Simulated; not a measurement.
# CsCdCl3, CAM-B3LYP: a self-consistent calculation at fixed positions

Program: an electronic-structure code (development build), plane waves with its own PAW datasets. The cell matches entry 1010123 of the Crystallography Open Database, at 1.045 times its volume per atom.

## Input

Lengths are in Å, energies in eV and positions fractional. Keys for the starting density, mixing and convergence are left out.

```yaml
crystal:
  lattice:
    - [5.276456, 0.0, 0.0]
    - [0.0, 5.276456, 0.0]
    - [0.0, 0.0, 5.276456]
  atoms:
    - { symbol: Cs, position: [0.0, 0.0, 0.0] }
    - { symbol: Cd, position: [0.5, 0.5, 0.5] }
    - { symbol: Cl, position: [0.0, 0.5, 0.5] }
    - { symbol: Cl, position: [0.5, 0.0, 0.5] }
    - { symbol: Cl, position: [0.5, 0.5, 0.0] }
kpoints:
  mp_grid: { grid: [2, 2, 2], shift: [0, 0, 0] }
magnetization:
  spin_polarized: false
scf:
  occupations: { method: fermi_dirac }
hamiltonian:
  pseudopotentials: { kind: paw }
  xc: cam_b3lyp
basis:
  ecutwfc: 420
```

## Result

The hybrid ran on the mesh above. Its free energy and density were then corrected to a 4×4×4 mesh, by adding the change that a BLYP run showed between the two meshes.

- Free energy: -17232.4649 eV per cell, -3446.4930 eV per atom (its zero depends on the PAW datasets)
- Valence electrons: 50
- k-points at the start of the run: 4
- Spin: not polarised

Electrons near each atom are the smooth valence density's integral over a sphere (radii in Å: Cs 1.40, Cd 1.40, Cl 1.28). The spheres may overlap, only waves up to 11 Å⁻¹ are summed, and the values aren't ionic charges.

| Atom | Electrons |
|---|---|
| Cs 1 | 6.66 |
| Cd 2 | 18.51 |
| Cl 3 | 6.25 |
| Cl 4 | 6.25 |
| Cl 5 | 6.25 |

Long-wave Fourier components of the smooth valence density, as its integral over the cell times exp(-iG·r), in electrons:

| h k l | d, Å | Re | Im |
|---|---|---|---|
| 0 0 1 | 5.277 | -16.8 | 0.00 |
| 0 1 0 | 5.277 | -16.8 | 0.00 |
| 1 0 0 | 5.277 | -16.8 | 0.00 |
| 0 1 1 | 3.731 | 14.8 | 0.00 |
| 0 1 -1 | 3.731 | 14.8 | 0.00 |
| 1 0 1 | 3.731 | 14.8 | 0.00 |
| 1 0 -1 | 3.731 | 14.8 | 0.00 |
| 1 1 0 | 3.731 | 14.8 | 0.00 |
| 1 -1 0 | 3.731 | 14.8 | 0.00 |
| 1 1 1 | 3.046 | 0.41 | 0.00 |
| 1 1 -1 | 3.046 | 0.41 | 0.00 |
| 1 -1 1 | 3.046 | 0.41 | 0.00 |
| 1 -1 -1 | 3.046 | 0.41 | 0.00 |
| 0 0 2 | 2.638 | 23.1 | 0.00 |

This state isn't known to be the ground state.
